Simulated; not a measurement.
# Mg4Zn8, r2SCAN: a self-consistent calculation at fixed positions

Program: an electronic-structure code (development build), plane waves with its own PAW datasets. The cell is a known structure type with other elements put in, at an estimated volume, with no exact symmetry. It was generated, and needn't be a real material.

## Input

Lengths are in Å, energies in eV and positions fractional. Keys for the starting density, mixing and convergence are left out.

```yaml
crystal:
  lattice:
    - [2.52483597, 4.38276251, 0.00871411]
    - [-2.58037121, 4.41482549, 0.0226672]
    - [-0.02297466, 0.02983287, 8.33029799]
  atoms:
    - { symbol: Mg, position: [0.338003, 0.359616, 0.07778] }
    - { symbol: Mg, position: [0.64967, 0.671175, 0.562173] }
    - { symbol: Mg, position: [0.303459, 0.33832, 0.459471] }
    - { symbol: Mg, position: [0.678806, 0.658031, 0.95977] }
    - { symbol: Zn, position: [0.950069, 0.975102, 0.039247] }
    - { symbol: Zn, position: [0.988303, 0.016686, 0.504986] }
    - { symbol: Zn, position: [0.272018, 0.867747, 0.256859] }
    - { symbol: Zn, position: [0.179123, 0.158019, 0.747255] }
    - { symbol: Zn, position: [0.842069, 0.314412, 0.268412] }
    - { symbol: Zn, position: [0.663685, 0.166243, 0.772058] }
    - { symbol: Zn, position: [0.833377, 0.862766, 0.271265] }
    - { symbol: Zn, position: [0.172227, 0.670866, 0.734725] }
kpoints:
  mp_grid: { grid: [4, 4, 2], shift: [0.0, 0.0, 0.0] }
magnetization:
  spin_polarized: false
scf:
  occupations: { method: methfessel_paxton, width: 0.0241 }
  lower_state_search: "off"
hamiltonian:
  pseudopotentials: { kind: paw }
  xc: r2scan
basis:
  ecutwfc: 500
```

## Result

- Free energy: -34310.6610 eV per cell, -2859.2218 eV per atom (its zero depends on the PAW datasets)
- Energy extrapolated to zero smearing: -34310.6609 eV per cell
- Valence electrons: 136
- k-points at the start of the run: 20
- Spin: not polarised

Electrons near each atom are the smooth valence density's integral over a sphere (radii in Å: Mg 1.40, Zn 1.40). The spheres may overlap, only waves up to 11 Å⁻¹ are summed, and the values aren't ionic charges.

| Atom | Electrons |
|---|---|
| Mg 1 | 8.93 |
| Mg 2 | 8.93 |
| Mg 3 | 8.98 |
| Mg 4 | 8.94 |
| Zn 5 | 11.73 |
| Zn 6 | 11.71 |
| Zn 7 | 11.73 |
| Zn 8 | 11.49 |
| Zn 9 | 11.67 |
| Zn 10 | 11.48 |
| Zn 11 | 11.83 |
| Zn 12 | 11.50 |

Long-wave Fourier components of the smooth valence density, as its integral over the cell times exp(-iG·r), in electrons:

| h k l | d, Å | Re | Im |
|---|---|---|---|
| 0 0 1 | 8.330 | -3.76 | -3.24 |
| 0 1 0 | 4.440 | 17.0 | -1.16 |
| 1 1 0 | 4.398 | 17.1 | 5.94 |
| 1 0 0 | 4.391 | 17.0 | 0.96 |
| 0 0 2 | 4.165 | -14.9 | -3.64 |
| 0 1 1 | 3.931 | 3.87 | -3.10 |
| 0 1 -1 | 3.904 | -6.06 | 6.05 |
| 1 1 1 | 3.901 | -3.71 | 0.76 |
| 1 0 -1 | 3.886 | -10.4 | 11.8 |
| 1 0 1 | 3.883 | 3.89 | -1.97 |
| 1 1 -1 | 3.878 | 4.12 | 10.9 |
| 0 1 2 | 3.050 | -5.03 | 4.46 |
| 1 1 2 | 3.035 | -4.54 | -2.20 |
| 0 1 -2 | 3.025 | -11.5 | 2.68 |

This state isn't known to be the ground state.
